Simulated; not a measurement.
# BaCrF3, PBEsol: a self-consistent calculation at fixed positions

Program: an electronic-structure code (development build), plane waves with its own PAW datasets. The cell is a known structure type with other elements put in, at an estimated volume. It was generated, and needn't be a real material.

## Input

Lengths are in Å, energies in eV and positions fractional. Keys for the starting density, mixing and convergence are left out.

```yaml
crystal:
  lattice:
    - [4.13694336, 0.0, 0.0]
    - [0.01068354, 4.13693329, 0.0]
    - [0.01068354, 0.0106624, 4.13691215]
  atoms:
    - { symbol: Ba, position: [0.0, 0.0, 0.0] }
    - { symbol: Cr, position: [0.486, 0.486, 0.486] }
    - { symbol: F, position: [0.5084, 0.5084, 0.0185] }
    - { symbol: F, position: [0.0185, 0.5084, 0.5084] }
    - { symbol: F, position: [0.5084, 0.0185, 0.5084] }
kpoints:
  mp_grid: { grid: [4, 4, 4], shift: [0.5, 0.5, 0.5] }
magnetization:
  spin_polarized: false
scf:
  occupations: { method: methfessel_paxton, width: 0.1009 }
  lower_state_search: "off"
hamiltonian:
  pseudopotentials: { kind: paw }
  xc: pbesol
basis:
  ecutwfc: 420
```

## Result

- Free energy: -11614.5927 eV per cell, -2322.9185 eV per atom (its zero depends on the PAW datasets)
- Energy extrapolated to zero smearing: -11614.5906 eV per cell
- Valence electrons: 45
- k-points at the start of the run: 10
- Spin: not polarised

Electrons near each atom are the smooth valence density's integral over a sphere (radii in Å: Ba 1.40, Cr 1.40, F 0.96). The spheres may overlap, only waves up to 11 Å⁻¹ are summed, and the values aren't ionic charges.

| Atom | Electrons |
|---|---|
| Ba 1 | 7.39 |
| Cr 2 | 13.89 |
| F 3 | 6.72 |
| F 4 | 6.72 |
| F 5 | 6.72 |

Long-wave Fourier components of the smooth valence density, as its integral over the cell times exp(-iG·r), in electrons:

| h k l | d, Å | Re | Im |
|---|---|---|---|
| 0 0 1 | 4.137 | -11.9 | -1.04 |
| 0 1 0 | 4.137 | -11.9 | -1.04 |
| 1 0 0 | 4.137 | -11.9 | -1.04 |
| 0 1 1 | 2.929 | 7.19 | 2.89 |
| 1 0 1 | 2.929 | 7.19 | 2.89 |
| 1 1 0 | 2.929 | 7.19 | 2.89 |
| 0 1 -1 | 2.921 | 7.25 | 0.00 |
| 1 0 -1 | 2.921 | 7.25 | 0.00 |
| 1 -1 0 | 2.921 | 7.25 | 0.00 |
| 1 1 1 | 2.395 | 8.07 | -5.25 |
| 1 1 -1 | 2.386 | 8.02 | -1.76 |
| 1 -1 1 | 2.386 | 8.02 | -1.76 |
| 1 -1 -1 | 2.386 | 8.02 | 1.76 |
| 0 0 2 | 2.068 | 20.0 | -0.60 |

This state isn't known to be the ground state.
